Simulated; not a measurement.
# Se2LuTl, a composed functional: a self-consistent calculation at fixed positions

Program: an electronic-structure code (development build), plane waves with its own PAW datasets. The cell is a known structure type with other elements put in, at an estimated volume. It was generated, and needn't be a real material.

## Input

Lengths are in Å, energies in eV and positions fractional. Keys for the starting density, mixing and convergence are left out.

```yaml
crystal:
  lattice:
    - [3.933778, 0.0, 0.0]
    - [-1.966889, 3.406756, 0.0]
    - [0.0, -2.271168, 7.498442]
  atoms:
    - { symbol: Se, position: [0.23179, 0.46358, 0.69537] }
    - { symbol: Se, position: [0.76821, 0.53642, 0.30463] }
    - { symbol: Lu, position: [0.5, 0.0, 0.5] }
    - { symbol: Tl, position: [0.0, 0.0, 0.0] }
kpoints:
  mp_grid: { grid: [5, 6, 3], shift: [0.5, 0.5, 0.5] }
magnetization:
  spin_polarized: false
scf:
  occupations: { method: fermi_dirac }
  lower_state_search: "off"
hamiltonian:
  pseudopotentials: { kind: paw }
  xc: { exchange: r2scan, correlation: pbe }
basis:
  ecutwfc: 500
```

## Result

- Free energy: -37159.7110 eV per cell, -9289.9278 eV per atom (its zero depends on the PAW datasets)
- Energy extrapolated to zero smearing: -37159.7110 eV per cell
- Valence electrons: 70
- k-points at the start of the run: 45
- Spin: not polarised

Electrons near each atom are the smooth valence density's integral over a sphere (radii in Å: Se 1.40, Lu 1.40, Tl 1.40). The spheres may overlap, only waves up to 11 Å⁻¹ are summed, and the values aren't ionic charges.

| Atom | Electrons |
|---|---|
| Se 1 | 15.29 |
| Se 2 | 15.29 |
| Lu 3 | 22.98 |
| Tl 4 | 11.21 |

Long-wave Fourier components of the smooth valence density, as its integral over the cell times exp(-iG·r), in electrons:

| h k l | d, Å | Re | Im |
|---|---|---|---|
| 0 0 1 | 7.498 | -21.7 | 0.00 |
| 0 0 2 | 3.749 | 8.39 | 0.00 |
| 0 1 -1 | 3.368 | -7.79 | 0.00 |
| 1 0 0 | 3.368 | -7.79 | 0.00 |
| 1 -1 0 | 3.368 | -7.79 | 0.00 |
| 0 1 0 | 3.260 | 3.01 | 0.00 |
| 1 0 -1 | 3.260 | 3.01 | 0.00 |
| 1 -1 1 | 3.260 | 3.01 | 0.00 |
| 0 1 -2 | 2.914 | 42.9 | 0.00 |
| 1 0 1 | 2.914 | 42.9 | 0.00 |
| 1 -1 -1 | 2.914 | 42.9 | 0.00 |
| 0 1 1 | 2.716 | 1.14 | 0.00 |
| 1 0 -2 | 2.716 | 1.14 | 0.00 |
| 1 -1 2 | 2.716 | 1.14 | 0.00 |

This state isn't known to be the ground state.
